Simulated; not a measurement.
# OH2, PBE: a self-consistent calculation at fixed positions

Program: an electronic-structure code (development build), plane waves with its own PAW datasets. The system is an isolated atom, molecule or cluster in a periodic box.

## Input

Lengths are in Å, energies in eV and positions fractional. Keys for the starting density, mixing and convergence are left out.

```yaml
crystal:
  lattice:
    - [10.327308, 0.0, 0.0]
    - [0.0, 10.392764, 0.0]
    - [0.0, 0.0, 10.968036]
  atoms:
    - { symbol: O, position: [0.533074367, 0.48718739, 0.509294079] }
    - { symbol: H, position: [0.466925633, 0.536015193, 0.560351136] }
    - { symbol: H, position: [0.494966052, 0.463984807, 0.439648864] }
kpoints:
  mp_grid: { grid: [1, 1, 1], shift: [0.0, 0.0, 0.0] }
magnetization:
  spin_polarized: false
scf:
  occupations: { method: cold, width: 0.0102 }
  lower_state_search: "off"
hamiltonian:
  pseudopotentials: { kind: paw }
  xc: pbe
basis:
  ecutwfc: 420
```

## Result

- Free energy: -598.9871 eV per cell, -199.6624 eV per atom (its zero depends on the PAW datasets)
- Energy extrapolated to zero smearing: -598.9871 eV per cell
- Valence electrons: 8
- k-points at the start of the run: 1
- Spin: not polarised

Electrons near each atom are the smooth valence density's integral over a sphere (radii in Å: O 0.95, H 0.66). The spheres may overlap, only waves up to 11 Å⁻¹ are summed, and the values aren't ionic charges.

| Atom | Electrons |
|---|---|
| O 1 | 5.98 |
| H 2 | 0.92 |
| H 3 | 1.27 |

Long-wave Fourier components of the smooth valence density, as its integral over the cell times exp(-iG·r), in electrons:

| h k l | d, Å | Re | Im |
|---|---|---|---|
| 0 0 1 | 10.968 | -7.67 | 0.38 |
| 0 1 0 | 10.393 | -7.67 | -0.51 |
| 1 0 0 | 10.327 | -7.58 | 1.17 |
| 0 1 1 | 7.544 | 7.33 | 0.13 |
| 0 1 -1 | 7.544 | 7.40 | 0.86 |
| 1 0 1 | 7.519 | 7.24 | -1.50 |
| 1 0 -1 | 7.519 | 7.31 | -0.79 |
| 1 1 0 | 7.325 | 7.38 | -0.64 |
| 1 -1 0 | 7.325 | 7.16 | -1.62 |
| 1 1 1 | 6.092 | -7.01 | 0.99 |
| 1 1 -1 | 6.092 | -7.17 | 0.27 |
| 1 -1 1 | 6.092 | -6.87 | 1.90 |
| 1 -1 -1 | 6.092 | -6.87 | 1.25 |
| 0 0 2 | 5.484 | 6.79 | -0.69 |

This state isn't known to be the ground state.
